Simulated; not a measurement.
# Mg2C2O6, r2SCAN: a self-consistent calculation at fixed positions

Program: an electronic-structure code (development build), plane waves with its own PAW datasets. The cell is strained, with displaced atoms. It was generated, and needn't be a real material.

## Input

Lengths are in Å, energies in eV and positions fractional. Keys for the starting density, mixing and convergence are left out.

```yaml
crystal:
  lattice:
    - [4.531548, -0.03867, -0.037178]
    - [-2.299263, 3.981434, 0.014541]
    - [-2.317104, 1.334981, 5.02256]
  atoms:
    - { symbol: Mg, position: [0.006341, 0.005039, 0.005348] }
    - { symbol: Mg, position: [0.496046, 0.50366, 0.50134] }
    - { symbol: C, position: [0.241331, 0.742553, 0.748223] }
    - { symbol: C, position: [0.744363, 0.238991, 0.250239] }
    - { symbol: O, position: [0.529827, 0.747778, 0.758439] }
    - { symbol: O, position: [0.244212, 0.031875, 0.752199] }
    - { symbol: O, position: [0.978696, 0.470406, 0.758849] }
    - { symbol: O, position: [0.476303, 0.256314, 0.25313] }
    - { symbol: O, position: [0.748962, 0.957534, 0.258584] }
    - { symbol: O, position: [0.027578, 0.5298, 0.250473] }
kpoints:
  mp_grid: { grid: [5, 5, 4], shift: [0.5, 0.0, 0.5] }
magnetization:
  spin_polarized: false
scf:
  occupations: { method: gaussian, width: 0.0321 }
  lower_state_search: "off"
hamiltonian:
  pseudopotentials: { kind: paw }
  xc: r2scan
basis:
  ecutwfc: 500
```

## Result

- Free energy: -7773.7654 eV per cell, -777.3765 eV per atom (its zero depends on the PAW datasets)
- Energy extrapolated to zero smearing: -7773.7654 eV per cell
- Valence electrons: 64
- k-points at the start of the run: 50
- Spin: not polarised

Electrons near each atom are the smooth valence density's integral over a sphere (radii in Å: Mg 1.40, C 1.06, O 0.95). The spheres may overlap, only waves up to 11 Å⁻¹ are summed, and the values aren't ionic charges.

| Atom | Electrons |
|---|---|
| Mg 1 | 9.63 |
| Mg 2 | 9.60 |
| C 3 | 6.16 |
| C 4 | 5.99 |
| O 5 | 6.08 |
| O 6 | 5.99 |
| O 7 | 6.16 |
| O 8 | 6.09 |
| O 9 | 6.05 |
| O 10 | 6.04 |

Long-wave Fourier components of the smooth valence density, as the integral over the cell of the density times exp(-iG·r), in electrons:

| h k l | d, Å | Re | Im |
|---|---|---|---|
| 0 0 1 | 5.005 | 0.21 | -0.20 |
| 1 -1 -1 | 3.844 | 0.10 | -0.19 |
| 0 1 0 | 3.833 | -0.31 | 0.29 |
| 1 0 0 | 3.765 | 0.21 | -0.53 |
| 0 1 1 | 3.501 | 4.36 | -0.53 |
| 1 0 -1 | 3.486 | 3.98 | -0.46 |
| 1 -1 0 | 3.485 | 5.05 | 0.50 |
| 1 -1 -2 | 2.743 | 22.5 | 0.92 |
| 0 1 -1 | 2.728 | 21.6 | 0.11 |
| 1 0 1 | 2.686 | 22.6 | -0.18 |
| 0 0 2 | 2.502 | -13.8 | 1.00 |
| 1 0 -2 | 2.398 | 0.28 | 0.04 |
| 0 1 2 | 2.390 | 0.01 | -0.57 |
| 1 -1 1 | 2.378 | -0.48 | -0.55 |

This state isn't known to be the ground state.
